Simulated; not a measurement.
# Cs4O8Li2V2, PBE: a self-consistent calculation at fixed positions

Program: an electronic-structure code (development build), plane waves with its own PAW datasets. The cell matches entry 1536671 of the Crystallography Open Database, at 0.965 times its volume per atom.

## Input

Lengths are in Å, energies in eV and positions fractional. Keys for the starting density, mixing and convergence are left out.

```yaml
crystal:
  lattice:
    - [3.01593251, 6.03976919, 0.0]
    - [3.01593251, -6.03976919, 0.0]
    - [0.0, 0.0, -8.05730701]
  atoms:
    - { symbol: Cs, position: [0.3936, 0.6064, 0.0489] }
    - { symbol: Cs, position: [0.6064, 0.3936, 0.5489] }
    - { symbol: O, position: [0.3626, 0.6374, 0.4132] }
    - { symbol: O, position: [0.6374, 0.3626, 0.9132] }
    - { symbol: O, position: [0.1024, 0.4254, 0.7118] }
    - { symbol: O, position: [0.8976, 0.5746, 0.2118] }
    - { symbol: O, position: [0.5746, 0.8976, 0.7118] }
    - { symbol: O, position: [0.4254, 0.1024, 0.2118] }
    - { symbol: Li, position: [0.8011, 0.1989, 0.8191] }
    - { symbol: Li, position: [0.1989, 0.8011, 0.3191] }
    - { symbol: Cs, position: [0.9317, 0.0683, 0.4074] }
    - { symbol: Cs, position: [0.0683, 0.9317, 0.9074] }
    - { symbol: O, position: [0.1617, 0.8383, 0.5609] }
    - { symbol: O, position: [0.8383, 0.1617, 0.0609] }
    - { symbol: V, position: [0.302, 0.698, 0.6059] }
    - { symbol: V, position: [0.698, 0.302, 0.1059] }
kpoints:
  mp_grid: { grid: [4, 4, 3], shift: [0.5, 0.5, 0.0] }
magnetization:
  spin_polarized: true
scf:
  occupations: { method: fermi_dirac, width: 0.0504 }
hamiltonian:
  pseudopotentials: { kind: paw }
  xc: pbe
basis:
  ecutwfc: 420
```

## Result

- Free energy: -33473.0157 eV per cell, -2092.0635 eV per atom (its zero depends on the PAW datasets)
- Energy extrapolated to zero smearing: -33473.0157 eV per cell
- Valence electrons: 116
- k-points at the start of the run: 12
- Spin: collinear, with every site's spin moment under 0.01 μB

Electrons near each atom are the smooth valence density's integral over a sphere (radii in Å: Cs 1.40, O 0.95, Li 1.40, V 1.40). The spheres may overlap, only waves up to 11 Å⁻¹ are summed, and the values aren't ionic charges.

| Atom | Electrons |
|---|---|
| Cs 1 | 6.72 |
| Cs 2 | 6.72 |
| O 3 | 5.69 |
| O 4 | 5.69 |
| O 5 | 5.70 |
| O 6 | 5.70 |
| O 7 | 5.70 |
| O 8 | 5.70 |
| Li 9 | 3.80 |
| Li 10 | 3.80 |
| Cs 11 | 6.71 |
| Cs 12 | 6.71 |
| O 13 | 5.70 |
| O 14 | 5.70 |
| V 15 | 14.79 |
| V 16 | 14.79 |

Long-wave Fourier components of the smooth valence density, as its integral over the cell times exp(-iG·r), in electrons:

| h k l | d, Å | Re | Im |
|---|---|---|---|
| 1 -1 0 | 6.040 | -27.2 | 0.00 |
| 0 1 0 | 5.396 | -6.35 | 0.00 |
| 1 0 0 | 5.396 | -6.35 | 0.00 |
| 1 -1 1 | 4.833 | -12.2 | -10.3 |
| 1 -1 -1 | 4.833 | 12.2 | -10.3 |
| 0 1 1 | 4.484 | -9.12 | -23.0 |
| 0 1 -1 | 4.484 | 9.12 | -23.0 |
| 1 0 1 | 4.484 | 9.12 | 23.0 |
| 1 0 -1 | 4.484 | -9.12 | 23.0 |
| 0 0 2 | 4.029 | 7.10 | -19.9 |
| 1 -1 2 | 3.352 | 5.89 | 20.2 |
| 1 -1 -2 | 3.352 | 5.89 | -20.2 |
| 1 -2 0 | 3.349 | 16.7 | 0.00 |
| 2 -1 0 | 3.349 | 16.7 | 0.00 |

This state isn't known to be the ground state.
